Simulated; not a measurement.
# Si4Hf2, r2SCAN: a self-consistent calculation at fixed positions

Program: an electronic-structure code (development build), plane waves with its own PAW datasets. The cell matches entry 1538646 of the Crystallography Open Database, at 1.000 times its volume per atom.

## Input

Lengths are in Å, energies in eV and positions fractional. Keys for the starting density, mixing and convergence are left out.

```yaml
crystal:
  lattice:
    - [3.671661, 0.0, 0.0]
    - [1.835831, -7.284328, 0.0]
    - [0.0, 0.0, -3.640664]
  atoms:
    - { symbol: Si, position: [0.441, 0.118, 0.75] }
    - { symbol: Si, position: [0.559, 0.882, 0.25] }
    - { symbol: Hf, position: [0.106, 0.788, 0.75] }
    - { symbol: Hf, position: [0.894, 0.212, 0.25] }
    - { symbol: Si, position: [0.75, 0.5, 0.75] }
    - { symbol: Si, position: [0.25, 0.5, 0.25] }
kpoints:
  mp_grid: { grid: [5, 3, 5], shift: [0.0, 0.5, 0.0] }
magnetization:
  spin_polarized: false
scf:
  occupations: { method: fermi_dirac, width: 0.1254 }
  lower_state_search: "off"
hamiltonian:
  pseudopotentials: { kind: paw }
  xc: r2scan
basis:
  ecutwfc: 500
```

## Result

- Free energy: -34025.7216 eV per cell, -5670.9536 eV per atom (its zero depends on the PAW datasets)
- Energy extrapolated to zero smearing: -34025.6884 eV per cell
- Valence electrons: 68
- k-points at the start of the run: 24
- Spin: not polarised

Electrons near each atom are the smooth valence density's integral over a sphere (radii in Å: Si 1.40, Hf 1.40). The spheres may overlap, only waves up to 11 Å⁻¹ are summed, and the values aren't ionic charges.

| Atom | Electrons |
|---|---|
| Si 1 | 3.64 |
| Si 2 | 3.64 |
| Hf 3 | 24.20 |
| Hf 4 | 24.20 |
| Si 5 | 3.52 |
| Si 6 | 3.52 |

Long-wave Fourier components of the smooth valence density, as its integral over the cell times exp(-iG·r), in electrons:

| h k l | d, Å | Re | Im |
|---|---|---|---|
| 0 1 0 | 7.284 | 9.63 | 0.00 |
| 0 2 0 | 3.642 | -31.1 | 0.00 |
| 1 0 0 | 3.560 | 27.3 | 0.00 |
| 1 1 0 | 3.560 | 27.3 | 0.00 |
| 0 1 1 | 3.257 | -33.8 | 0.00 |
| 0 1 -1 | 3.257 | 33.8 | 0.00 |
| 1 2 0 | 2.929 | -15.1 | 0.00 |
| 1 -1 0 | 2.929 | -15.1 | 0.00 |
| 0 2 1 | 2.575 | -12.9 | 0.00 |
| 0 2 -1 | 2.575 | 12.9 | 0.00 |
| 1 0 1 | 2.546 | 18.3 | 0.00 |
| 1 0 -1 | 2.546 | -18.3 | 0.00 |
| 1 1 1 | 2.546 | -18.3 | 0.00 |
| 1 1 -1 | 2.546 | 18.3 | 0.00 |

This state isn't known to be the ground state.
